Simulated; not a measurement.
# Os3O6, a composed functional: a self-consistent calculation at fixed positions

Program: an electronic-structure code (development build), plane waves with its own PAW datasets. The cell is a known structure type with other elements put in, at an estimated volume. It was generated, and needn't be a real material.

## Input

Lengths are in Å, energies in eV and positions fractional. Keys for the starting density, mixing and convergence are left out.

```yaml
crystal:
  lattice:
    - [0.0, 2.89104308, 0.0]
    - [6.90744585, -1.44552204, 0.0]
    - [0.03924626, 0.0, -4.49723099]
  atoms:
    - { symbol: Os, position: [0.0, 0.0, 0.0] }
    - { symbol: Os, position: [0.661, 0.322, 0.494] }
    - { symbol: Os, position: [0.339, 0.678, 0.506] }
    - { symbol: O, position: [0.4465, 0.893, 0.232] }
    - { symbol: O, position: [0.5535, 0.107, 0.768] }
    - { symbol: O, position: [0.8905, 0.781, 0.74] }
    - { symbol: O, position: [0.1095, 0.219, 0.26] }
    - { symbol: O, position: [0.783, 0.566, 0.274] }
    - { symbol: O, position: [0.217, 0.434, 0.726] }
kpoints:
  mp_grid: { grid: [6, 3, 4], shift: [0.0, 0.0, 0.5] }
magnetization:
  spin_polarized: false
scf:
  occupations: { method: fermi_dirac }
  lower_state_search: "off"
hamiltonian:
  pseudopotentials: { kind: paw }
  xc: { exchange: r2scan, correlation: pbe }
basis:
  ecutwfc: 500
```

## Result

- Free energy: -37590.1359 eV per cell, -4176.6818 eV per atom (its zero depends on the PAW datasets)
- Energy extrapolated to zero smearing: -37590.0138 eV per cell
- Valence electrons: 84
- k-points at the start of the run: 36
- Spin: not polarised

Electrons near each atom are the smooth valence density's integral over a sphere (radii in Å: Os 1.40, O 0.95). The spheres may overlap, only waves up to 11 Å⁻¹ are summed, and the values aren't ionic charges.

| Atom | Electrons |
|---|---|
| Os 1 | 16.03 |
| Os 2 | 16.01 |
| Os 3 | 16.01 |
| O 4 | 5.95 |
| O 5 | 5.95 |
| O 6 | 5.95 |
| O 7 | 5.95 |
| O 8 | 5.92 |
| O 9 | 5.92 |

Long-wave Fourier components of the smooth valence density, as its integral over the cell times exp(-iG·r), in electrons:

| h k l | d, Å | Re | Im |
|---|---|---|---|
| 0 1 0 | 6.907 | 2.41 | 0.00 |
| 0 0 1 | 4.497 | -13.0 | 0.00 |
| 0 1 1 | 3.784 | 22.0 | 0.00 |
| 0 1 -1 | 3.754 | 22.6 | 0.00 |
| 0 2 0 | 3.454 | -2.56 | 0.00 |
| 1 0 0 | 2.830 | -0.22 | 0.00 |
| 1 -1 0 | 2.830 | -0.22 | 0.00 |
| 0 2 1 | 2.751 | 17.5 | 0.00 |
| 0 2 -1 | 2.728 | 18.7 | 0.00 |
| 1 1 0 | 2.449 | 9.14 | 0.00 |
| 1 -2 0 | 2.449 | 9.14 | 0.00 |
| 1 -1 -1 | 2.397 | 13.4 | 0.00 |
| 1 0 1 | 2.397 | 13.4 | 0.00 |
| 1 0 -1 | 2.393 | 12.3 | 0.00 |

This state isn't known to be the ground state.
